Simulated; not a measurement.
# Rb2MoCl6, r2SCAN: a self-consistent calculation at fixed positions

Program: an electronic-structure code (development build), plane waves with its own PAW datasets. The cell is a known structure type with other elements put in, at an estimated volume. It was generated, and needn't be a real material.

## Input

Lengths are in Å, energies in eV and positions fractional. Keys for the starting density, mixing and convergence are left out.

```yaml
crystal:
  lattice:
    - [0.0, 5.032797, 5.032797]
    - [5.032797, 0.0, 5.032797]
    - [5.032797, 5.032797, 0.0]
  atoms:
    - { symbol: Rb, position: [0.25, 0.25, 0.25] }
    - { symbol: Rb, position: [0.75, 0.75, 0.75] }
    - { symbol: Mo, position: [0.0, 0.0, 0.0] }
    - { symbol: Cl, position: [0.2306, 0.7694, 0.2306] }
    - { symbol: Cl, position: [0.2306, 0.7694, 0.7694] }
    - { symbol: Cl, position: [0.7694, 0.2306, 0.7694] }
    - { symbol: Cl, position: [0.7694, 0.2306, 0.2306] }
    - { symbol: Cl, position: [0.2306, 0.2306, 0.7694] }
    - { symbol: Cl, position: [0.7694, 0.7694, 0.2306] }
kpoints:
  mp_grid: { grid: [3, 3, 3], shift: [0.0, 0.0, 0.0] }
magnetization:
  spin_polarized: false
scf:
  occupations: { method: fermi_dirac }
  lower_state_search: "off"
hamiltonian:
  pseudopotentials: { kind: paw }
  xc: r2scan
basis:
  ecutwfc: 500
```

## Result

- Free energy: -18039.3519 eV per cell, -2004.3724 eV per atom (its zero depends on the PAW datasets)
- Energy extrapolated to zero smearing: -18039.1959 eV per cell
- Valence electrons: 74
- k-points at the start of the run: 4
- Spin: not polarised

Electrons near each atom are the smooth valence density's integral over a sphere (radii in Å: Rb 1.40, Mo 1.40, Cl 1.28). The spheres may overlap, only waves up to 11 Å⁻¹ are summed, and the values aren't ionic charges.

| Atom | Electrons |
|---|---|
| Rb 1 | 7.44 |
| Rb 2 | 7.44 |
| Mo 3 | 12.82 |
| Cl 4 | 6.29 |
| Cl 5 | 6.29 |
| Cl 6 | 6.29 |
| Cl 7 | 6.29 |
| Cl 8 | 6.29 |
| Cl 9 | 6.29 |

Long-wave Fourier components of the smooth valence density, as its integral over the cell times exp(-iG·r), in electrons:

| h k l | d, Å | Re | Im |
|---|---|---|---|
| 0 0 1 | 5.811 | 15.8 | 0.00 |
| 0 1 0 | 5.811 | 15.8 | 0.00 |
| 1 0 0 | 5.811 | 15.8 | 0.00 |
| 1 1 1 | 5.811 | 15.8 | 0.00 |
| 0 1 1 | 5.033 | 9.30 | 0.00 |
| 1 0 1 | 5.033 | 9.30 | 0.00 |
| 1 1 0 | 5.033 | 9.30 | 0.00 |
| 0 1 -1 | 3.559 | 10.7 | 0.00 |
| 1 0 -1 | 3.559 | 10.7 | 0.00 |
| 1 1 2 | 3.559 | 10.7 | 0.00 |
| 1 -1 0 | 3.559 | 10.7 | 0.00 |
| 1 2 1 | 3.559 | 10.7 | 0.00 |
| 2 1 1 | 3.559 | 10.7 | 0.00 |
| 0 1 2 | 3.035 | 6.83 | 0.00 |

This state isn't known to be the ground state.
